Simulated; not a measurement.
# Mn2O6Ca2, LDA +U: a self-consistent calculation at fixed positions

Program: an electronic-structure code (development build), plane waves with its own PAW datasets. The cell is a known structure type with other elements put in, at an estimated volume. It was generated, and needn't be a real material.

## Input

Lengths are in Å, energies in eV and positions fractional. Keys for the starting density, mixing and convergence are left out.

```yaml
crystal:
  lattice:
    - [0.0, 3.83192241, 3.83192241]
    - [3.83192241, 0.0, 3.83192241]
    - [3.83192241, 3.83192241, 0.0]
  atoms:
    - { symbol: Mn, position: [0.0, 0.0, 0.0], spin: 3.0 }
    - { symbol: Mn, position: [0.5, 0.5, 0.5], spin: 3.0 }
    - { symbol: O, position: [0.75, 0.25, 0.25] }
    - { symbol: O, position: [0.25, 0.75, 0.75] }
    - { symbol: O, position: [0.25, 0.75, 0.25] }
    - { symbol: O, position: [0.75, 0.25, 0.75] }
    - { symbol: O, position: [0.25, 0.25, 0.75] }
    - { symbol: O, position: [0.75, 0.75, 0.25] }
    - { symbol: Ca, position: [0.25, 0.25, 0.25] }
    - { symbol: Ca, position: [0.75, 0.75, 0.75] }
kpoints:
  mp_grid: { grid: [4, 4, 4], shift: [0.0, 0.0, 0.0] }
magnetization:
  spin_polarized: true
scf:
  occupations: { method: fermi_dirac, width: 0.0379 }
hamiltonian:
  pseudopotentials: { kind: paw }
  xc: lda
  hubbard:
    projectors: all-electron-ortho-atomic
    sites: [{ species: Mn, l: d, u_eff: 6.09 }]
basis:
  ecutwfc: 420
```

## Result

- Free energy: -14558.4646 eV per cell, -1455.8465 eV per atom (its zero depends on the PAW datasets)
- Energy extrapolated to zero smearing: -14558.4552 eV per cell
- Valence electrons: 86
- k-points at the start of the run: 8
- Spin: collinear
- Total spin moment of the cell: about 6.4 μB

Electrons near each atom are the smooth valence density's integral over a sphere (radii in Å: Mn 1.40, O 0.95, Ca 1.40). The spheres may overlap, only waves up to 11 Å⁻¹ are summed, and the values aren't ionic charges. The spin moments are the program's own, from other spheres that don't overlap.

| Atom | Electrons | Spin moment, μB |
|---|---|---|
| Mn 1 | 15.62 | 3.10 |
| Mn 2 | 15.62 | 3.10 |
| O 3 | 5.65 | -0.14 |
| O 4 | 5.65 | -0.14 |
| O 5 | 5.65 | -0.14 |
| O 6 | 5.65 | -0.14 |
| O 7 | 5.65 | -0.14 |
| O 8 | 5.65 | -0.14 |
| Ca 9 | 8.36 | 0.01 |
| Ca 10 | 8.36 | 0.01 |

Long-wave Fourier components of the smooth valence density, as its integral over the cell times exp(-iG·r), in electrons:

| h k l | d, Å | Re | Im |
|---|---|---|---|
| 0 1 1 | 3.832 | 19.8 | 0.00 |
| 1 0 1 | 3.832 | 19.8 | 0.00 |
| 1 1 0 | 3.832 | 19.8 | 0.00 |
| 1 1 2 | 2.710 | 20.9 | 0.00 |
| 1 2 1 | 2.710 | 20.9 | 0.00 |
| 1 -1 0 | 2.710 | 20.9 | 0.00 |
| 2 1 1 | 2.710 | 20.9 | 0.00 |
| 0 1 -1 | 2.710 | 20.9 | 0.00 |
| 1 0 -1 | 2.710 | 20.9 | 0.00 |
| 0 2 0 | 2.212 | -12.3 | 0.00 |
| 2 0 0 | 2.212 | -12.3 | 0.00 |
| 2 2 2 | 2.212 | -12.3 | 0.00 |
| 0 0 2 | 2.212 | -12.3 | 0.00 |
| 0 2 2 | 1.916 | 37.7 | 0.00 |

This state isn't known to be the ground state.
